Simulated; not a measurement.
# HfLiReF6, PBE: a self-consistent calculation at fixed positions

Program: an electronic-structure code (development build), plane waves with its own PAW datasets. The cell is a crystal's, with a point defect. It was generated, and needn't be a real material.

## Input

Lengths are in Å, energies in eV and positions fractional. Keys for the starting density, mixing and convergence are left out.

```yaml
crystal:
  lattice:
    - [2.542567, 4.282086, 0.066318]
    - [-2.628732, 4.331833, 0.05073]
    - [0.014555, 0.063097, 4.612215]
  atoms:
    - { symbol: Hf, position: [0.000267, 0.992474, 0.02495] }
    - { symbol: Li, position: [0.339328, 0.326194, 0.51075] }
    - { symbol: Re, position: [0.654957, 0.673169, 0.498602] }
    - { symbol: F, position: [0.998903, 0.327126, 0.243338] }
    - { symbol: F, position: [0.673365, 0.016404, 0.250453] }
    - { symbol: F, position: [0.338564, 0.650436, 0.260233] }
    - { symbol: F, position: [0.676686, 0.31265, 0.765189] }
    - { symbol: F, position: [0.353816, 0.007882, 0.741423] }
    - { symbol: F, position: [0.984095, 0.675219, 0.731784] }
kpoints:
  mp_grid: { grid: [4, 4, 4], shift: [0.5, 0.0, 0.0] }
magnetization:
  spin_polarized: false
scf:
  occupations: { method: fermi_dirac }
  lower_state_search: "off"
hamiltonian:
  pseudopotentials: { kind: paw }
  xc: pbe
basis:
  ecutwfc: 420
```

## Result

- Free energy: -31645.8772 eV per cell, -3516.2086 eV per atom (its zero depends on the PAW datasets)
- Energy extrapolated to zero smearing: -31645.8361 eV per cell
- Valence electrons: 86
- k-points at the start of the run: 32
- Spin: not polarised

Electrons near each atom are the smooth valence density's integral over a sphere (radii in Å: Hf 1.40, Li 1.40, Re 1.40, F 0.96). The spheres may overlap, only waves up to 11 Å⁻¹ are summed, and the values aren't ionic charges.

| Atom | Electrons |
|---|---|
| Hf 1 | 24.53 |
| Li 2 | 3.56 |
| Re 3 | 14.15 |
| F 4 | 6.78 |
| F 5 | 6.86 |
| F 6 | 6.81 |
| F 7 | 6.77 |
| F 8 | 6.79 |
| F 9 | 6.79 |

Long-wave Fourier components of the smooth valence density, as its integral over the cell times exp(-iG·r), in electrons:

| h k l | d, Å | Re | Im |
|---|---|---|---|
| 0 0 1 | 4.611 | 6.67 | -3.28 |
| 0 1 0 | 4.472 | 15.3 | 7.39 |
| 1 0 0 | 4.394 | 13.1 | 8.81 |
| 1 1 0 | 4.305 | 14.3 | -5.32 |
| 0 1 1 | 3.224 | 22.6 | -8.54 |
| 1 0 1 | 3.213 | 22.9 | -8.04 |
| 0 1 -1 | 3.196 | 22.8 | -5.32 |
| 1 1 1 | 3.191 | 23.3 | 1.64 |
| 1 0 -1 | 3.151 | 24.0 | -1.43 |
| 1 1 -1 | 3.105 | 23.3 | 11.0 |
| 1 -1 0 | 2.585 | 9.46 | 0.54 |
| 1 2 0 | 2.531 | 9.22 | 1.48 |
| 2 1 0 | 2.489 | 9.35 | 1.81 |
| 0 0 2 | 2.305 | -6.04 | -4.95 |

This state isn't known to be the ground state.
